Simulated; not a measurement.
# S4Li2Nb2, PBE: a self-consistent calculation at fixed positions

Program: an electronic-structure code (development build), plane waves with its own PAW datasets. The cell is disordered. It was generated, and needn't be a real material.

## Input

Lengths are in Å, energies in eV and positions fractional. Keys for the starting density, mixing and convergence are left out.

```yaml
crystal:
  lattice:
    - [4.445423, -0.13855, -0.642529]
    - [-0.716858, 5.550823, -1.141763]
    - [-0.21131, -0.043349, 5.811324]
  atoms:
    - { symbol: S, position: [0.709649, 0.248957, 0.825472] }
    - { symbol: S, position: [0.273054, 0.311388, 0.059822] }
    - { symbol: S, position: [0.020864, 0.004007, 0.237696] }
    - { symbol: S, position: [0.470923, 0.693694, 0.008577] }
    - { symbol: Li, position: [0.820073, 0.490586, 0.242516] }
    - { symbol: Li, position: [0.551406, 0.961177, 0.409714] }
    - { symbol: Nb, position: [0.024612, 0.874031, 0.760703] }
    - { symbol: Nb, position: [0.38563, 0.487634, 0.541374] }
kpoints:
  mp_grid: { grid: [4, 3, 3], shift: [0.0, 0.5, 0.5] }
magnetization:
  spin_polarized: false
scf:
  occupations: { method: fermi_dirac }
  lower_state_search: "off"
hamiltonian:
  pseudopotentials: { kind: paw }
  xc: pbe
basis:
  ecutwfc: 420
```

## Result

- Free energy: -13122.1201 eV per cell, -1640.2650 eV per atom (its zero depends on the PAW datasets)
- Energy extrapolated to zero smearing: -13122.0295 eV per cell
- Valence electrons: 56
- k-points at the start of the run: 19
- Spin: not polarised

Electrons near each atom are the smooth valence density's integral over a sphere (radii in Å: S 1.32, Li 1.40, Nb 1.40). The spheres may overlap, only waves up to 11 Å⁻¹ are summed, and the values aren't ionic charges.

| Atom | Electrons |
|---|---|
| S 1 | 5.28 |
| S 2 | 5.36 |
| S 3 | 5.26 |
| S 4 | 5.33 |
| Li 5 | 2.96 |
| Li 6 | 2.95 |
| Nb 7 | 10.99 |
| Nb 8 | 11.04 |

Long-wave Fourier components of the smooth valence density, as the integral over the cell of the density times exp(-iG·r), in electrons:

| h k l | d, Å | Re | Im |
|---|---|---|---|
| 0 0 1 | 5.568 | 0.12 | 6.83 |
| 0 1 0 | 5.515 | -1.79 | 2.37 |
| 0 1 -1 | 4.466 | 8.93 | -2.69 |
| 1 0 0 | 4.359 | -0.60 | -5.90 |
| 1 0 -1 | 3.847 | 4.24 | -0.45 |
| 1 -1 0 | 3.738 | 12.6 | 0.55 |
| 0 1 1 | 3.532 | 0.81 | 0.81 |
| 1 1 -1 | 3.171 | 5.83 | -14.8 |
| 1 1 0 | 3.171 | 12.7 | 6.90 |
| 1 -1 -1 | 3.139 | -6.08 | -3.40 |
| 1 0 1 | 3.128 | 4.42 | 4.65 |
| 1 -1 1 | 3.070 | 2.10 | -1.25 |
| 0 0 2 | 2.784 | -1.47 | -1.22 |
| 0 2 0 | 2.757 | 5.97 | 7.93 |

This state isn't known to be the ground state.
